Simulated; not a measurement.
# F6FeLu, r2SCAN +U: a self-consistent calculation at fixed positions

Program: an electronic-structure code (development build), plane waves with its own PAW datasets. The cell is a known structure type with other elements put in, then strained and with its atoms displaced. It was generated, and needn't be a real material.

## Input

Lengths are in Å, energies in eV and positions fractional. Keys for the starting density, mixing and convergence are left out.

```yaml
crystal:
  lattice:
    - [2.859721, 4.91253, -0.126191]
    - [-2.902082, 4.936988, -0.008711]
    - [-0.088573, -3.351255, 5.130317]
  atoms:
    - { symbol: F, position: [0.387074, 0.164257, 0.276194] }
    - { symbol: F, position: [0.744928, 0.368002, 0.289212] }
    - { symbol: F, position: [0.170046, 0.752845, 0.279089] }
    - { symbol: F, position: [0.644306, 0.856837, 0.720223] }
    - { symbol: F, position: [0.284287, 0.619646, 0.736784] }
    - { symbol: F, position: [0.800686, 0.316545, 0.717973] }
    - { symbol: Fe, position: [0.999627, 0.007904, 0.981489] }
    - { symbol: Lu, position: [0.47452, 0.490781, 0.475188] }
kpoints:
  mp_grid: { grid: [4, 4, 4], shift: [0.5, 0.0, 0.0] }
magnetization:
  spin_polarized: false
scf:
  occupations: { method: fermi_dirac, width: 0.1 }
  lower_state_search: "off"
hamiltonian:
  pseudopotentials: { kind: paw }
  xc: r2scan
  hubbard:
    projectors: all-electron-ortho-atomic
    sites: [{ species: Fe, l: d, u: 7.6, j: 0.71 }]
basis:
  ecutwfc: 500
```

## Result

- Free energy: -24087.3833 eV per cell, -3010.9229 eV per atom (its zero depends on the PAW datasets)
- Energy extrapolated to zero smearing: -24087.2396 eV per cell
- Valence electrons: 83
- k-points at the start of the run: 32
- Spin: not polarised

Electrons near each atom are the smooth valence density's integral over a sphere (radii in Å: F 0.96, Fe 1.40, Lu 1.40). The spheres may overlap, only waves up to 11 Å⁻¹ are summed, and the values aren't ionic charges.

| Atom | Electrons |
|---|---|
| F 1 | 6.81 |
| F 2 | 6.70 |
| F 3 | 6.74 |
| F 4 | 6.65 |
| F 5 | 6.71 |
| F 6 | 6.78 |
| Fe 7 | 14.47 |
| Lu 8 | 24.01 |

Eigenvalues of the Hubbard occupation matrices (for one spin):

- Fe 7 3d: 0.04 0.06 1.00 1.00 1.00

Long-wave Fourier components of the smooth valence density, as its integral over the cell times exp(-iG·r), in electrons:

| h k l | d, Å | Re | Im |
|---|---|---|---|
| 0 0 1 | 5.081 | -14.3 | -1.55 |
| 0 1 0 | 4.774 | -11.6 | -2.10 |
| 1 1 -1 | 4.723 | -10.4 | -2.02 |
| 1 0 0 | 4.642 | -12.4 | -1.74 |
| 1 0 -1 | 4.247 | 41.3 | -1.54 |
| 0 1 -1 | 4.135 | 39.9 | -0.85 |
| 1 1 0 | 4.085 | 39.7 | 3.91 |
| 0 1 1 | 3.061 | 22.5 | 2.98 |
| 1 1 -2 | 3.054 | 22.3 | -7.09 |
| 1 0 1 | 2.951 | 20.8 | 4.27 |
| 1 -1 0 | 2.879 | 13.2 | -0.17 |
| 1 2 -1 | 2.863 | 16.6 | 3.99 |
| 2 1 -1 | 2.840 | 13.2 | 4.56 |
| 1 0 -2 | 2.654 | -4.27 | -0.64 |

This state isn't known to be the ground state.
